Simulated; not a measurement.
# Ba2Au5S4, r2SCAN: a self-consistent calculation at fixed positions

Program: an electronic-structure code (development build), plane waves with its own PAW datasets. The cell is a crystal's, with a point defect. It was generated, and needn't be a real material.

## Input

Lengths are in Å, energies in eV and positions fractional. Keys for the starting density, mixing and convergence are left out.

```yaml
crystal:
  lattice:
    - [0.008759, 6.52816, -0.042025]
    - [6.504552, 0.008759, -0.001211]
    - [3.257867, 3.31051, -6.504261]
  atoms:
    - { symbol: Ba, position: [0.365893, 0.628033, 0.744354] }
    - { symbol: Ba, position: [0.639754, 0.384383, 0.245014] }
    - { symbol: Au, position: [0.017182, 0.511651, 0.485831] }
    - { symbol: Au, position: [0.499873, 0.988241, 0.989985] }
    - { symbol: Au, position: [0.99814, 0.010343, 0.497581] }
    - { symbol: Au, position: [0.983642, 0.995656, 0.00564] }
    - { symbol: S, position: [0.133766, 0.384053, 0.256482] }
    - { symbol: S, position: [0.379604, 0.126515, 0.746268] }
    - { symbol: S, position: [0.871616, 0.610466, 0.753867] }
    - { symbol: S, position: [0.617585, 0.875397, 0.259125] }
    - { symbol: Au, position: [0.149216, 0.126959, 0.159528] }
kpoints:
  mp_grid: { grid: [3, 3, 3], shift: [0.5, 0.5, 0.0] }
magnetization:
  spin_polarized: false
scf:
  occupations: { method: fermi_dirac, width: 0.0753 }
  lower_state_search: "off"
hamiltonian:
  pseudopotentials: { kind: paw }
  xc: r2scan
basis:
  ecutwfc: 500
```

## Result

- Free energy: -81374.5398 eV per cell, -7397.6854 eV per atom (its zero depends on the PAW datasets)
- Energy extrapolated to zero smearing: -81374.5205 eV per cell
- Valence electrons: 139
- k-points at the start of the run: 14
- Spin: not polarised

Electrons near each atom are the smooth valence density's integral over a sphere (radii in Å: Ba 1.40, Au 1.40, S 1.32). The spheres may overlap, only waves up to 11 Å⁻¹ are summed, and the values aren't ionic charges.

| Atom | Electrons |
|---|---|
| Ba 1 | 7.34 |
| Ba 2 | 7.33 |
| Au 3 | 18.07 |
| Au 4 | 18.05 |
| Au 5 | 18.30 |
| Au 6 | 18.19 |
| S 7 | 6.13 |
| S 8 | 5.51 |
| S 9 | 5.46 |
| S 10 | 5.50 |
| Au 11 | 18.81 |

Long-wave Fourier components of the smooth valence density, as its integral over the cell times exp(-iG·r), in electrons:

| h k l | d, Å | Re | Im |
|---|---|---|---|
| 0 0 1 | 6.482 | 8.63 | -15.5 |
| 1 0 1 | 5.861 | -28.6 | -15.0 |
| 0 1 1 | 5.815 | 19.8 | -12.9 |
| 0 1 0 | 5.813 | 33.8 | -9.74 |
| 1 0 0 | 5.800 | 32.9 | -13.2 |
| 1 1 1 | 4.614 | -14.2 | -7.55 |
| 1 -1 0 | 4.601 | 13.8 | 1.82 |
| 1 1 2 | 3.776 | -6.56 | 4.77 |
| 1 -1 1 | 3.768 | 10.5 | -13.4 |
| 1 1 0 | 3.742 | -6.83 | -11.6 |
| 1 -1 -1 | 3.737 | 4.28 | 11.0 |
| 1 0 2 | 3.625 | 19.7 | -1.94 |
| 0 1 2 | 3.600 | 20.4 | -4.21 |
| 0 1 -1 | 3.599 | 45.4 | 2.36 |

This state isn't known to be the ground state.
